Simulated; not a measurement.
# O4Zr2, a composed functional: a self-consistent calculation at fixed positions

Program: an electronic-structure code (development build), plane waves with its own PAW datasets. The cell is strained, with displaced atoms. It was generated, and needn't be a real material.

## Input

Lengths are in Å, energies in eV and positions fractional. Keys for the starting density, mixing and convergence are left out.

```yaml
crystal:
  lattice:
    - [3.6788975, -0.01271191, -0.01593568]
    - [-0.01271191, 3.70056077, 0.00718515]
    - [-0.02299119, 0.01036637, 5.25340003]
  atoms:
    - { symbol: O, position: [0.96110899, 0.52786458, 0.05848453] }
    - { symbol: O, position: [0.99056484, 0.48153068, 0.55160909] }
    - { symbol: O, position: [0.49670979, 0.98396991, 0.44970112] }
    - { symbol: O, position: [0.51537299, 0.98460423, 0.9614505] }
    - { symbol: Zr, position: [0.01497116, 0.03224012, 0.01380919] }
    - { symbol: Zr, position: [0.51269653, 0.48579014, 0.50511932] }
kpoints:
  mp_grid: { grid: [5, 5, 4], shift: [0.0, 0.5, 0.0] }
magnetization:
  spin_polarized: false
scf:
  occupations: { method: fermi_dirac }
  lower_state_search: "off"
hamiltonian:
  pseudopotentials: { kind: paw }
  xc: { exchange: rpw86, correlation: vwn5 }
basis:
  ecutwfc: 420
```

## Result

- Free energy: -10864.6219 eV per cell, -1810.7703 eV per atom (its zero depends on the PAW datasets)
- Energy extrapolated to zero smearing: -10864.6219 eV per cell
- Valence electrons: 48
- k-points at the start of the run: 51
- Spin: not polarised

Electrons near each atom are the smooth valence density's integral over a sphere (radii in Å: O 0.95, Zr 1.40). The spheres may overlap, only waves up to 11 Å⁻¹ are summed, and the values aren't ionic charges.

| Atom | Electrons |
|---|---|
| O 1 | 5.97 |
| O 2 | 6.01 |
| O 3 | 5.97 |
| O 4 | 5.97 |
| Zr 5 | 11.30 |
| Zr 6 | 11.43 |

Long-wave Fourier components of the smooth valence density, as its integral over the cell times exp(-iG·r), in electrons:

| h k l | d, Å | Re | Im |
|---|---|---|---|
| 0 0 1 | 5.253 | 0.00 | -1.12 |
| 0 1 0 | 3.700 | -0.06 | -0.77 |
| 1 0 0 | 3.679 | -0.16 | 1.83 |
| 0 1 1 | 3.031 | 12.4 | -0.27 |
| 1 0 -1 | 3.026 | 11.5 | 0.78 |
| 0 1 -1 | 3.020 | 11.5 | 1.43 |
| 1 0 1 | 3.001 | 11.6 | -0.25 |
| 0 0 2 | 2.627 | 24.0 | -2.16 |
| 1 -1 0 | 2.618 | -6.52 | -0.64 |
| 1 1 0 | 2.600 | -6.96 | -2.94 |
| 1 -1 -1 | 2.352 | 0.97 | -0.11 |
| 1 -1 1 | 2.335 | -0.28 | 0.04 |
| 1 1 -1 | 2.333 | -0.17 | -0.67 |
| 1 1 1 | 2.327 | -0.43 | -0.27 |

This state isn't known to be the ground state.
